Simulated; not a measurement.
# Nb6Pt2, a composed functional: a self-consistent calculation at fixed positions

Program: an electronic-structure code (development build), plane waves with its own PAW datasets. The cell is disordered. It was generated, and needn't be a real material.

## Input

Lengths are in Å, energies in eV and positions fractional. Keys for the starting density, mixing and convergence are left out.

```yaml
crystal:
  lattice:
    - [5.393848, 0.064939, -0.622229]
    - [0.202873, 4.63819, 0.312474]
    - [0.824228, 0.382624, 5.454949]
  atoms:
    - { symbol: Nb, position: [0.946005, 0.112329, 0.65997] }
    - { symbol: Nb, position: [0.100198, 0.936558, 0.117316] }
    - { symbol: Nb, position: [0.350933, 0.424674, 0.105397] }
    - { symbol: Nb, position: [0.641551, 0.665885, 0.733598] }
    - { symbol: Nb, position: [0.458508, 0.204035, 0.568821] }
    - { symbol: Nb, position: [0.61821, 0.864254, 0.233631] }
    - { symbol: Pt, position: [0.847104, 0.377122, 0.22311] }
    - { symbol: Pt, position: [0.12291, 0.606123, 0.523349] }
kpoints:
  mp_grid: { grid: [4, 4, 4], shift: [0.0, 0.0, 0.5] }
magnetization:
  spin_polarized: false
scf:
  occupations: { method: fermi_dirac }
  lower_state_search: "off"
hamiltonian:
  pseudopotentials: { kind: paw }
  xc: { exchange: rpw86, correlation: pbe }
basis:
  ecutwfc: 420
```

## Result

- Free energy: -52753.1023 eV per cell, -6594.1378 eV per atom (its zero depends on the PAW datasets)
- Energy extrapolated to zero smearing: -52752.9755 eV per cell
- Valence electrons: 114
- k-points at the start of the run: 32
- Spin: not polarised

Electrons near each atom are the smooth valence density's integral over a sphere (radii in Å: Nb 1.40, Pt 1.40). The spheres may overlap, only waves up to 11 Å⁻¹ are summed, and the values aren't ionic charges.

| Atom | Electrons |
|---|---|
| Nb 1 | 11.68 |
| Nb 2 | 11.75 |
| Nb 3 | 11.70 |
| Nb 4 | 11.61 |
| Nb 5 | 11.75 |
| Nb 6 | 11.67 |
| Pt 7 | 17.41 |
| Pt 8 | 17.36 |

Long-wave Fourier components of the smooth valence density, as the integral over the cell of the density times exp(-iG·r), in electrons:

| h k l | d, Å | Re | Im |
|---|---|---|---|
| 0 0 1 | 5.472 | -11.7 | -13.1 |
| 1 0 0 | 5.421 | 7.30 | 3.26 |
| 0 1 0 | 4.602 | -9.62 | -1.72 |
| 1 0 1 | 3.909 | -1.95 | -1.30 |
| 1 0 -1 | 3.796 | -5.57 | 5.24 |
| 0 1 1 | 3.794 | 0.54 | 3.90 |
| 1 1 0 | 3.585 | 1.97 | 1.80 |
| 1 -1 0 | 3.436 | -1.37 | 3.75 |
| 0 1 -1 | 3.301 | 6.44 | -3.43 |
| 1 1 1 | 3.193 | 3.36 | -11.1 |
| 1 -1 -1 | 3.030 | 14.7 | -12.0 |
| 1 1 -1 | 2.836 | 10.2 | -12.2 |
| 1 -1 1 | 2.804 | 12.4 | 11.4 |
| 0 0 2 | 2.736 | -8.38 | -30.9 |

This state isn't known to be the ground state.
